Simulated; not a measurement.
# Y2CuO4, r2SCAN +U: a self-consistent calculation at fixed positions

Program: an electronic-structure code (development build), plane waves with its own PAW datasets. The cell is a known structure type with other elements put in, then strained and with its atoms displaced. It was generated, and needn't be a real material.

## Input

Lengths are in Å, energies in eV and positions fractional. Keys for the starting density, mixing and convergence are left out.

```yaml
crystal:
  lattice:
    - [-0.054405, 3.704185, -0.078866]
    - [3.726388, -0.054405, 0.05835]
    - [1.747492, 1.944507, -5.526773]
  atoms:
    - { symbol: "Y", position: [0.324523, 0.33659, 0.286431] }
    - { symbol: "Y", position: [0.638241, 0.667777, 0.694086] }
    - { symbol: Cu, position: [0.002699, 0.014578, 0.001172], spin: 1.0 }
    - { symbol: O, position: [0.745894, 0.275373, 0.464582] }
    - { symbol: O, position: [0.253478, 0.705293, 0.510132] }
    - { symbol: O, position: [0.49581, 0.968285, 0.015871] }
    - { symbol: O, position: [0.992183, 0.510711, 0.990941] }
kpoints:
  mp_grid: { grid: [5, 5, 3], shift: [0.5, 0.5, 0.5] }
magnetization:
  spin_polarized: true
scf:
  occupations: { method: fermi_dirac }
hamiltonian:
  pseudopotentials: { kind: paw }
  xc: r2scan
  hubbard:
    projectors: all-electron-ortho-atomic
    sites: [{ species: Cu, l: d, u_eff: 3.58 }]
basis:
  ecutwfc: 500
```

## Result

- Free energy: -16633.0456 eV per cell, -2376.1494 eV per atom (its zero depends on the PAW datasets)
- Energy extrapolated to zero smearing: -16633.0314 eV per cell
- Valence electrons: 65
- k-points at the start of the run: 38
- Spin: collinear
- Total spin moment of the cell: about 0.3 μB

Electrons near each atom are the smooth valence density's integral over a sphere (radii in Å: Y 1.40, Cu 1.40, O 0.95). The spheres may overlap, only waves up to 11 Å⁻¹ are summed, and the values aren't ionic charges. The spin moments are the program's own, from other spheres that don't overlap.

| Atom | Electrons | Spin moment, μB |
|---|---|---|
| Y 1 | 9.37 | 0.00 |
| Y 2 | 9.25 | 0.00 |
| Cu 3 | 19.81 | 0.21 |
| O 4 | 5.89 | 0.00 |
| O 5 | 5.88 | 0.00 |
| O 6 | 5.82 | 0.03 |
| O 7 | 5.81 | 0.03 |

Eigenvalues of the Hubbard occupation matrices (spin up; spin down):

- Cu 3 3d: 0.86 0.97 0.99 0.99 0.99; 0.67 0.97 0.99 0.99 0.99

Long-wave Fourier components of the smooth valence density, as the integral over the cell of the density times exp(-iG·r), in electrons:

| h k l | d, Å | Re | Im |
|---|---|---|---|
| 0 0 1 | 5.511 | 12.4 | -1.57 |
| 0 1 0 | 3.561 | 6.69 | -0.15 |
| 1 0 1 | 3.554 | 9.18 | -0.75 |
| 0 1 1 | 3.495 | 7.53 | -1.28 |
| 1 0 0 | 3.464 | 8.34 | -0.97 |
| 0 0 2 | 2.755 | 22.6 | -0.23 |
| 1 0 2 | 2.664 | 19.4 | 2.55 |
| 1 -1 0 | 2.663 | 6.21 | 2.95 |
| 0 1 -1 | 2.656 | 25.4 | -0.14 |
| 1 1 1 | 2.588 | 5.67 | -2.00 |
| 0 1 2 | 2.576 | 21.7 | -0.63 |
| 1 0 -1 | 2.554 | 20.7 | -0.16 |
| 1 -1 1 | 2.448 | 10.1 | 0.86 |
| 1 1 2 | 2.350 | 11.7 | -0.61 |

This state isn't known to be the ground state.
